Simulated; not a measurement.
# Mo15SnB8, a composed functional: a self-consistent calculation at fixed positions

Program: an electronic-structure code (development build), plane waves with its own PAW datasets. The cell is a crystal's, with a point defect. It was generated, and needn't be a real material.

## Input

Lengths are in Å, energies in eV and positions fractional. Keys for the starting density, mixing and convergence are left out.

```yaml
crystal:
  lattice:
    - [-2.797413, 2.808848, 7.198174]
    - [5.689179, 0.016301, 4.829236]
    - [0.019586, 5.647138, -0.003845]
  atoms:
    - { symbol: Mo, position: [0.416285, 0.37664, 0.481111] }
    - { symbol: Mo, position: [0.42168, 0.882233, 0.961656] }
    - { symbol: Mo, position: [0.916722, 0.126681, 0.70683] }
    - { symbol: Mo, position: [0.915973, 0.628274, 0.196294] }
    - { symbol: Sn, position: [0.337626, 0.494644, 0.005439] }
    - { symbol: Mo, position: [0.3334, 0.99383, 0.504088] }
    - { symbol: Mo, position: [0.827556, 0.251679, 0.259156] }
    - { symbol: Mo, position: [0.838059, 0.74503, 0.754699] }
    - { symbol: Mo, position: [0.083991, 0.376838, 0.789134] }
    - { symbol: Mo, position: [0.091369, 0.862896, 0.280201] }
    - { symbol: Mo, position: [0.588525, 0.124463, 0.047295] }
    - { symbol: Mo, position: [0.587095, 0.617289, 0.531771] }
    - { symbol: Mo, position: [0.181544, 0.252864, 0.236867] }
    - { symbol: Mo, position: [0.165429, 0.762636, 0.739996] }
    - { symbol: Mo, position: [0.673461, 0.000457, 0.494129] }
    - { symbol: Mo, position: [0.669362, 0.50687, 0.989232] }
    - { symbol: B, position: [0.129059, 0.059805, 0.929021] }
    - { symbol: B, position: [0.12676, 0.578878, 0.43725] }
    - { symbol: B, position: [0.635224, 0.301452, 0.679212] }
    - { symbol: B, position: [0.622026, 0.811273, 0.174062] }
    - { symbol: B, position: [0.373519, 0.192641, 0.817409] }
    - { symbol: B, position: [0.377193, 0.686973, 0.317937] }
    - { symbol: B, position: [0.867371, 0.440422, 0.559259] }
    - { symbol: B, position: [0.876138, 0.921254, 0.07219] }
kpoints:
  mp_grid: { grid: [3, 3, 4], shift: [0.5, 0.0, 0.5] }
magnetization:
  spin_polarized: false
scf:
  occupations: { method: fermi_dirac }
  lower_state_search: "off"
hamiltonian:
  pseudopotentials: { kind: paw }
  xc:
    exchange: { pbe: { weight: 1.0, kappa: 0.649, mu: 0.1024 } }
    correlation: lda
basis:
  ecutwfc: 420
```

## Result

- Free energy: -81020.1908 eV per cell, -3375.8413 eV per atom (its zero depends on the PAW datasets)
- Energy extrapolated to zero smearing: -81019.9261 eV per cell
- Valence electrons: 248
- k-points at the start of the run: 18
- Spin: not polarised

Electrons near each atom are the smooth valence density's integral over a sphere (radii in Å: Mo 1.40, Sn 1.40, B 1.15). The spheres may overlap, only waves up to 11 Å⁻¹ are summed, and the values aren't ionic charges.

| Atom | Electrons |
|---|---|
| Mo 1 | 12.91 |
| Mo 2 | 12.85 |
| Mo 3 | 12.79 |
| Mo 4 | 12.89 |
| Sn 5 | 12.74 |
| Mo 6 | 12.85 |
| Mo 7 | 12.81 |
| Mo 8 | 12.89 |
| Mo 9 | 12.82 |
| Mo 10 | 12.89 |
| Mo 11 | 12.83 |
| Mo 12 | 12.86 |
| Mo 13 | 12.83 |
| Mo 14 | 12.92 |
| Mo 15 | 12.82 |
| Mo 16 | 12.89 |
| B 17 | 2.89 |
| B 18 | 2.94 |
| B 19 | 2.99 |
| B 20 | 2.97 |
| B 21 | 2.96 |
| B 22 | 2.95 |
| B 23 | 2.90 |
| B 24 | 2.97 |

Long-wave Fourier components of the smooth valence density, as the integral over the cell of the density times exp(-iG·r), in electrons:

| h k l | d, Å | Re | Im |
|---|---|---|---|
| 1 0 0 | 7.306 | -0.93 | 0.57 |
| 0 1 0 | 7.055 | -0.46 | 1.10 |
| 1 1 0 | 6.181 | -0.02 | 1.50 |
| 0 0 1 | 5.277 | 0.67 | 0.63 |
| 1 0 1 | 5.258 | 0.92 | 1.51 |
| 1 1 1 | 4.488 | -3.13 | 0.55 |
| 0 1 -1 | 4.473 | -1.39 | 1.25 |
| 1 -1 0 | 4.407 | -0.11 | -3.34 |
| 0 1 1 | 4.015 | -21.0 | 0.08 |
| 1 -1 1 | 3.987 | -19.6 | 1.36 |
| 2 1 0 | 3.787 | 0.51 | 1.87 |
| 1 0 -1 | 3.698 | 0.44 | -1.63 |
| 1 2 0 | 3.681 | 1.75 | 0.56 |
| 2 0 1 | 3.678 | 0.48 | 2.83 |

This state isn't known to be the ground state.
